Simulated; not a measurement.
# Cs2PdC2, r2SCAN: a self-consistent calculation at fixed positions

Program: an electronic-structure code (development build), plane waves with its own PAW datasets. The cell is a slab in vacuum. It was generated, and needn't be a real material.

## Input

Lengths are in Å, energies in eV and positions fractional. Keys for the starting density, mixing and convergence are left out.

```yaml
crystal:
  lattice:
    - [5.864495, 0.0, 0.0]
    - [0.065788, -5.56241, 0.0]
    - [0.0, 0.0, 17.014098]
  atoms:
    - { symbol: Cs, position: [0.586065, 0.278342, 0.140487], spin: 0.0 }
    - { symbol: Cs, position: [0.09066, 0.720044, 0.238196], spin: 0.0 }
    - { symbol: Pd, position: [0.089173, 0.993188, 0.049309], spin: 1.0 }
    - { symbol: C, position: [0.08299, 0.37699, 0.047155], spin: 0.0 }
    - { symbol: C, position: [0.096659, 0.621282, 0.0501], spin: 0.0 }
kpoints:
  mp_grid: { grid: [3, 3, 1], shift: [0.0, 0.5, 0.0] }
magnetization:
  spin_polarized: true
scf:
  occupations: { method: fermi_dirac }
hamiltonian:
  pseudopotentials: { kind: paw }
  xc: r2scan
basis:
  ecutwfc: 500
```

## Result

- Free energy: -18858.0329 eV per cell, -3771.6066 eV per atom (its zero depends on the PAW datasets)
- Energy extrapolated to zero smearing: -18857.9803 eV per cell
- Valence electrons: 44
- k-points at the start of the run: 5
- Spin: collinear
- Total spin moment of the cell: about 0.7 μB

Electrons near each atom are the smooth valence density's integral over a sphere (radii in Å: Cs 1.40, Pd 1.40, C 1.06). The spheres may overlap, only waves up to 11 Å⁻¹ are summed, and the values aren't ionic charges. The spin moments are the program's own, from other spheres that don't overlap.

| Atom | Electrons | Spin moment, μB |
|---|---|---|
| Cs 1 | 6.67 | 0.01 |
| Cs 2 | 6.67 | 0.01 |
| Pd 3 | 17.27 | 0.18 |
| C 4 | 3.92 | 0.02 |
| C 5 | 3.94 | 0.02 |

Long-wave Fourier components of the smooth valence density, as its integral over the cell times exp(-iG·r), in electrons:

| h k l | d, Å | Re | Im |
|---|---|---|---|
| 0 0 1 | 17.014 | 30.8 | -22.8 |
| 0 0 2 | 8.507 | 11.3 | -22.9 |
| 1 0 0 | 5.864 | 19.5 | -12.5 |
| 0 0 3 | 5.671 | 6.70 | -15.3 |
| 0 1 0 | 5.562 | 8.46 | 0.61 |
| 1 0 1 | 5.544 | 10.9 | -16.8 |
| 1 0 -1 | 5.544 | 20.0 | -2.83 |
| 0 1 1 | 5.287 | 10.8 | -4.06 |
| 0 1 -1 | 5.287 | 7.80 | -1.32 |
| 1 0 2 | 4.828 | 6.81 | -13.8 |
| 1 0 -2 | 4.828 | 15.6 | -0.19 |
| 0 1 2 | 4.655 | 5.38 | -8.69 |
| 0 1 -2 | 4.655 | 13.5 | 1.25 |
| 0 0 4 | 4.253 | 6.61 | -16.0 |

This state isn't known to be the ground state.
